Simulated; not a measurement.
# BAu2, PBE: a self-consistent calculation at fixed positions

Program: an electronic-structure code (development build), plane waves with its own PAW datasets. The cell is a known structure type with other elements put in, then strained and with its atoms displaced. It was generated, and needn't be a real material.

## Input

Lengths are in Å, energies in eV and positions fractional. Keys for the starting density, mixing and convergence are left out.

```yaml
crystal:
  lattice:
    - [1.653372, 2.639215, -0.045432]
    - [-1.456553, 2.525581, 0.006527]
    - [-0.087254, -0.037719, 4.899214]
  atoms:
    - { symbol: B, position: [0.991994, 0.007908, 0.998876] }
    - { symbol: Au, position: [0.338918, 0.339668, 0.26197] }
    - { symbol: Au, position: [0.673316, 0.661461, 0.743495] }
kpoints:
  mp_grid: { grid: [7, 7, 4], shift: [0.0, 0.5, 0.0] }
magnetization:
  spin_polarized: false
scf:
  occupations: { method: fermi_dirac }
  lower_state_search: "off"
hamiltonian:
  pseudopotentials: { kind: paw }
  xc: pbe
basis:
  ecutwfc: 420
```

## Result

- Free energy: -26452.3776 eV per cell, -8817.4592 eV per atom (its zero depends on the PAW datasets)
- Energy extrapolated to zero smearing: -26452.3600 eV per cell
- Valence electrons: 41
- k-points at the start of the run: 99
- Spin: not polarised

Electrons near each atom are the smooth valence density's integral over a sphere (radii in Å: B 1.15, Au 1.40). The spheres may overlap, only waves up to 11 Å⁻¹ are summed, and the values aren't ionic charges.

| Atom | Electrons |
|---|---|
| B 1 | 3.27 |
| Au 2 | 18.16 |
| Au 3 | 18.21 |

Long-wave Fourier components of the smooth valence density, as its integral over the cell times exp(-iG·r), in electrons:

| h k l | d, Å | Re | Im |
|---|---|---|---|
| 0 0 1 | 4.897 | 0.41 | 0.04 |
| 1 0 0 | 2.749 | -9.46 | 0.47 |
| 1 1 0 | 2.577 | -8.41 | 0.40 |
| 0 1 0 | 2.575 | -9.62 | -0.02 |
| 0 0 2 | 2.448 | -17.9 | 0.67 |
| 1 0 -1 | 2.436 | 17.6 | -0.32 |
| 1 0 1 | 2.360 | -14.3 | 0.91 |
| 0 1 1 | 2.299 | -13.4 | 0.26 |
| 1 1 -1 | 2.293 | -14.0 | 0.36 |
| 1 1 1 | 2.268 | 16.1 | -0.91 |
| 0 1 -1 | 2.259 | 15.5 | 0.16 |
| 1 0 -2 | 1.863 | 5.27 | 0.00 |
| 1 0 2 | 1.796 | 7.01 | -0.47 |
| 0 1 2 | 1.793 | 7.41 | -0.28 |

This state isn't known to be the ground state.
